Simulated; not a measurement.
# Sr4Pd4Al2, PBE: a self-consistent calculation at fixed positions

Program: an electronic-structure code (development build), plane waves with its own PAW datasets. The cell is strained, with displaced atoms. It was generated, and needn't be a real material.

## Input

Lengths are in Å, energies in eV and positions fractional. Keys for the starting density, mixing and convergence are left out.

```yaml
crystal:
  lattice:
    - [-5.260569, -5.3e-05, 3.052251]
    - [5.259233, -0.001436, 3.049949]
    - [-0.001703, 7.870255, 3.04918]
  atoms:
    - { symbol: Sr, position: [0.306486, 0.580167, 0.114454] }
    - { symbol: Sr, position: [0.703151, 0.306533, 0.947798] }
    - { symbol: Sr, position: [0.400857, 0.543644, 0.616428] }
    - { symbol: Sr, position: [0.195995, 0.012302, 0.424769] }
    - { symbol: Pd, position: [0.775155, 0.069531, 0.216197] }
    - { symbol: Pd, position: [0.320889, 0.06537, 0.766718] }
    - { symbol: Pd, position: [0.843726, 0.075912, 0.716253] }
    - { symbol: Pd, position: [0.756096, 0.586532, 0.233636] }
    - { symbol: Al, position: [0.990065, 0.951276, 0.984554] }
    - { symbol: Al, position: [0.755631, 0.201895, 0.515491] }
kpoints:
  mp_grid: { grid: [4, 4, 3], shift: [0.5, 0.5, 0.0] }
magnetization:
  spin_polarized: false
scf:
  occupations: { method: fermi_dirac }
  lower_state_search: "off"
hamiltonian:
  pseudopotentials: { kind: paw }
  xc: pbe
basis:
  ecutwfc: 420
```

## Result

- Free energy: -43146.9626 eV per cell, -4314.6963 eV per atom (its zero depends on the PAW datasets)
- Energy extrapolated to zero smearing: -43146.8847 eV per cell
- Valence electrons: 118
- k-points at the start of the run: 24
- Spin: not polarised

Electrons near each atom are the smooth valence density's integral over a sphere (radii in Å: Sr 1.40, Pd 1.40, Al 1.40). The spheres may overlap, only waves up to 11 Å⁻¹ are summed, and the values aren't ionic charges.

| Atom | Electrons |
|---|---|
| Sr 1 | 8.06 |
| Sr 2 | 8.19 |
| Sr 3 | 8.12 |
| Sr 4 | 8.05 |
| Pd 5 | 17.32 |
| Pd 6 | 17.46 |
| Pd 7 | 17.55 |
| Pd 8 | 17.30 |
| Al 9 | 2.59 |
| Al 10 | 2.75 |

Long-wave Fourier components of the smooth valence density, as its integral over the cell times exp(-iG·r), in electrons:

| h k l | d, Å | Re | Im |
|---|---|---|---|
| 0 0 1 | 7.871 | 4.08 | -0.61 |
| 1 -1 0 | 5.260 | 5.12 | 3.29 |
| 1 0 0 | 5.006 | -1.32 | 20.5 |
| 1 0 1 | 5.005 | 22.4 | 4.62 |
| 0 1 0 | 5.005 | 22.1 | -14.8 |
| 0 1 1 | 5.003 | 10.6 | 20.3 |
| 1 -1 1 | 4.374 | -8.21 | -2.72 |
| 1 -1 -1 | 4.373 | -9.70 | 0.32 |
| 0 0 2 | 3.936 | -40.5 | -14.9 |
| 1 0 -1 | 3.722 | -24.0 | 12.3 |
| 0 1 -1 | 3.722 | -21.1 | -22.3 |
| 1 0 2 | 3.721 | 4.56 | -20.5 |
| 0 1 2 | 3.720 | -15.7 | 13.7 |
| 1 -1 2 | 3.151 | 19.1 | -6.48 |

This state isn't known to be the ground state.
